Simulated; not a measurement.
# SrF6Cr, r2SCAN: a self-consistent calculation at fixed positions

Program: an electronic-structure code (development build), plane waves with its own PAW datasets. The cell is strained, with displaced atoms. It was generated, and needn't be a real material.

## Input

Lengths are in Å, energies in eV and positions fractional. Keys for the starting density, mixing and convergence are left out.

```yaml
crystal:
  lattice:
    - [3.515245, 2.006542, 2.36822]
    - [-3.476731, 2.119994, 2.206605]
    - [0.11751, -4.057062, 2.225089]
  atoms:
    - { symbol: Sr, position: [0.484321, 0.493616, 0.505821] }
    - { symbol: F, position: [0.270353, 0.896617, 0.274342] }
    - { symbol: F, position: [0.253369, 0.263134, 0.890782] }
    - { symbol: F, position: [0.888438, 0.266557, 0.267484] }
    - { symbol: F, position: [0.727158, 0.116775, 0.731877] }
    - { symbol: F, position: [0.108701, 0.740053, 0.743721] }
    - { symbol: F, position: [0.727911, 0.734152, 0.114541] }
    - { symbol: Cr, position: [0.007127, 0.998698, 0.006804] }
kpoints:
  mp_grid: { grid: [4, 4, 4], shift: [0.0, 0.0, 0.5] }
magnetization:
  spin_polarized: false
scf:
  occupations: { method: gaussian, width: 0.0441 }
  lower_state_search: "off"
hamiltonian:
  pseudopotentials: { kind: paw }
  xc: r2scan
total_charge: -1
basis:
  ecutwfc: 500
```

## Result

- Free energy: -11795.7494 eV per cell, -1474.4687 eV per atom (its zero depends on the PAW datasets)
- Energy extrapolated to zero smearing: -11795.7373 eV per cell
- Valence electrons: 67
- k-points at the start of the run: 32
- Spin: not polarised

Electrons near each atom are the smooth valence density's integral over a sphere (radii in Å: Sr 1.40, F 0.96, Cr 1.40). The spheres may overlap, only waves up to 11 Å⁻¹ are summed, and the values aren't ionic charges.

| Atom | Electrons |
|---|---|
| Sr 1 | 8.00 |
| F 2 | 6.82 |
| F 3 | 6.83 |
| F 4 | 6.84 |
| F 5 | 6.79 |
| F 6 | 6.88 |
| F 7 | 6.80 |
| Cr 8 | 16.13 |

Long-wave Fourier components of the smooth valence density, as its integral over the cell times exp(-iG·r), in electrons:

| h k l | d, Å | Re | Im |
|---|---|---|---|
| 1 0 0 | 4.606 | 11.7 | -1.10 |
| 0 0 1 | 4.498 | 11.7 | -0.34 |
| 0 1 0 | 4.494 | 12.3 | -0.60 |
| 0 1 -1 | 3.573 | 10.2 | 1.10 |
| 1 -1 0 | 3.492 | 10.3 | -0.29 |
| 1 0 -1 | 3.472 | 10.7 | 0.06 |
| 1 0 1 | 3.012 | 16.0 | -0.30 |
| 1 1 0 | 2.997 | 15.1 | -0.70 |
| 0 1 1 | 2.892 | 14.8 | -0.09 |
| 1 -1 1 | 2.835 | 14.7 | -0.94 |
| 1 1 -1 | 2.812 | 14.4 | -1.22 |
| 1 -1 -1 | 2.687 | 13.8 | 0.18 |
| 2 0 0 | 2.303 | -5.55 | -1.26 |
| 1 1 1 | 2.264 | -19.7 | -0.49 |

This state isn't known to be the ground state.
